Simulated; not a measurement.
# Co2LiO6Ag3, a composed functional: a self-consistent calculation at fixed positions

Program: an electronic-structure code (development build), plane waves with its own PAW datasets. The cell is a known structure type with other elements put in, at an estimated volume. It was generated, and needn't be a real material.

## Input

Lengths are in Å, energies in eV and positions fractional. Keys for the starting density, mixing and convergence are left out.

```yaml
crystal:
  lattice:
    - [2.615864, 4.522839, 0.0]
    - [2.615864, -4.522839, 0.0]
    - [1.769852, 0.0, -6.289717]
  atoms:
    - { symbol: Co, position: [0.3337, 0.6663, 0.0] }
    - { symbol: Co, position: [0.6663, 0.3337, 0.0] }
    - { symbol: Li, position: [0.0, 0.0, 0.0] }
    - { symbol: O, position: [0.39, 0.39, 0.848] }
    - { symbol: O, position: [0.61, 0.61, 0.152] }
    - { symbol: O, position: [0.7214, 0.0746, 0.836] }
    - { symbol: O, position: [0.9254, 0.2786, 0.164] }
    - { symbol: O, position: [0.2786, 0.9254, 0.164] }
    - { symbol: O, position: [0.0746, 0.7214, 0.836] }
    - { symbol: Ag, position: [0.8234, 0.1766, 0.5] }
    - { symbol: Ag, position: [0.1766, 0.8234, 0.5] }
    - { symbol: Ag, position: [0.5, 0.5, 0.5] }
kpoints:
  mp_grid: { grid: [4, 4, 3], shift: [0.5, 0.5, 0.0] }
magnetization:
  spin_polarized: false
scf:
  occupations: { method: methfessel_paxton, width: 0.1882 }
  lower_state_search: "off"
hamiltonian:
  pseudopotentials: { kind: paw }
  xc:
    exchange: { pbe: { weight: 1.0, kappa: 0.475, mu: 0.2308 } }
    correlation: lda
basis:
  ecutwfc: 420
```

## Result

- Free energy: -36876.0479 eV per cell, -3073.0040 eV per atom (its zero depends on the PAW datasets)
- Energy extrapolated to zero smearing: -36876.0373 eV per cell
- Valence electrons: 130
- k-points at the start of the run: 16
- Spin: not polarised

Electrons near each atom are the smooth valence density's integral over a sphere (radii in Å: Co 1.39, Li 1.40, O 0.95, Ag 1.40). The spheres may overlap, only waves up to 11 Å⁻¹ are summed, and the values aren't ionic charges.

| Atom | Electrons |
|---|---|
| Co 1 | 17.11 |
| Co 2 | 17.11 |
| Li 3 | 3.60 |
| O 4 | 5.58 |
| O 5 | 5.58 |
| O 6 | 5.58 |
| O 7 | 5.58 |
| O 8 | 5.58 |
| O 9 | 5.58 |
| Ag 10 | 18.07 |
| Ag 11 | 18.07 |
| Ag 12 | 18.00 |

Long-wave Fourier components of the smooth valence density, as its integral over the cell times exp(-iG·r), in electrons:

| h k l | d, Å | Re | Im |
|---|---|---|---|
| 0 0 1 | 6.290 | 0.74 | 0.00 |
| 1 -1 0 | 4.523 | -17.5 | 0.00 |
| 0 1 0 | 4.400 | -14.4 | 0.00 |
| 1 0 0 | 4.400 | -14.4 | 0.00 |
| 0 1 1 | 4.088 | -10.3 | 0.00 |
| 1 0 1 | 4.088 | -10.3 | 0.00 |
| 1 -1 1 | 3.672 | -8.74 | 0.00 |
| 1 -1 -1 | 3.672 | -8.74 | 0.00 |
| 0 1 -1 | 3.261 | -10.8 | 0.00 |
| 1 0 -1 | 3.261 | -10.8 | 0.00 |
| 0 0 2 | 3.145 | 54.7 | 0.00 |
| 0 1 2 | 2.904 | -11.3 | 0.00 |
| 1 0 2 | 2.904 | -11.3 | 0.00 |
| 1 1 1 | 2.592 | -25.1 | 0.00 |

This state isn't known to be the ground state.
